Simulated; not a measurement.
# V2Nd2O8, PBE: a self-consistent calculation at fixed positions

Program: an electronic-structure code (development build), plane waves with its own PAW datasets. The cell is a known structure type with other elements put in, then strained and with its atoms displaced. It was generated, and needn't be a real material.

## Input

Lengths are in Å, energies in eV and positions fractional. Keys for the starting density, mixing and convergence are left out.

```yaml
crystal:
  lattice:
    - [0.408243, 5.11497, 0.005292]
    - [5.420572, 0.004616, -0.012661]
    - [2.51922, -2.562032, -5.613419]
  atoms:
    - { symbol: V, position: [0.853204, 0.391473, 0.706886] }
    - { symbol: V, position: [0.151216, 0.600607, 0.294068] }
    - { symbol: Nd, position: [0.386027, 0.867096, 0.762367] }
    - { symbol: Nd, position: [0.627472, 0.119215, 0.246863] }
    - { symbol: O, position: [0.201068, 0.138992, 0.922805] }
    - { symbol: O, position: [0.720915, 0.440671, 0.919281] }
    - { symbol: O, position: [0.806077, 0.855115, 0.083072] }
    - { symbol: O, position: [0.284014, 0.553602, 0.080479] }
    - { symbol: O, position: [0.990346, 0.715481, 0.565406] }
    - { symbol: O, position: [0.578445, 0.229025, 0.565904] }
    - { symbol: O, position: [0.011203, 0.290151, 0.432568] }
    - { symbol: O, position: [0.421774, 0.775216, 0.440985] }
kpoints:
  mp_grid: { grid: [4, 4, 3], shift: [0.5, 0.5, 0.0] }
magnetization:
  spin_polarized: false
scf:
  occupations: { method: fermi_dirac }
  lower_state_search: "off"
hamiltonian:
  pseudopotentials: { kind: paw }
  xc: pbe
basis:
  ecutwfc: 420
```

## Result

- Free energy: -25036.4369 eV per cell, -2086.3697 eV per atom (its zero depends on the PAW datasets)
- Energy extrapolated to zero smearing: -25035.8110 eV per cell
- Valence electrons: 102
- k-points at the start of the run: 24
- Spin: not polarised

Electrons near each atom are the smooth valence density's integral over a sphere (radii in Å: V 1.40, Nd 1.40, O 0.95). The spheres may overlap, only waves up to 11 Å⁻¹ are summed, and the values aren't ionic charges.

| Atom | Electrons |
|---|---|
| V 1 | 12.93 |
| V 2 | 12.93 |
| Nd 3 | 11.48 |
| Nd 4 | 11.48 |
| O 5 | 5.63 |
| O 6 | 5.63 |
| O 7 | 5.64 |
| O 8 | 5.62 |
| O 9 | 5.63 |
| O 10 | 5.65 |
| O 11 | 5.64 |
| O 12 | 5.64 |

Long-wave Fourier components of the smooth valence density, as the integral over the cell of the density times exp(-iG·r), in electrons:

| h k l | d, Å | Re | Im |
|---|---|---|---|
| 0 0 1 | 5.604 | -5.83 | -0.03 |
| 0 1 1 | 4.876 | 6.95 | -0.04 |
| 0 1 0 | 4.858 | -6.93 | 0.17 |
| 1 0 -1 | 4.657 | 1.23 | 0.34 |
| 1 0 0 | 4.649 | 0.79 | 0.33 |
| 1 1 0 | 3.873 | 0.46 | 0.06 |
| 1 -1 -1 | 3.574 | 0.05 | 0.14 |
| 1 1 1 | 3.189 | 30.3 | 0.02 |
| 1 1 -1 | 3.184 | -31.5 | -0.94 |
| 0 1 2 | 3.080 | 2.61 | 0.36 |
| 0 1 -1 | 3.066 | -2.86 | 0.27 |
| 1 0 -2 | 3.021 | -8.52 | -0.41 |
| 1 -1 -2 | 3.020 | 29.4 | -0.51 |
| 1 0 1 | 3.014 | -8.58 | -0.69 |

This state isn't known to be the ground state. Spin polarisation was switched off, and a magnetic state may lie much lower.
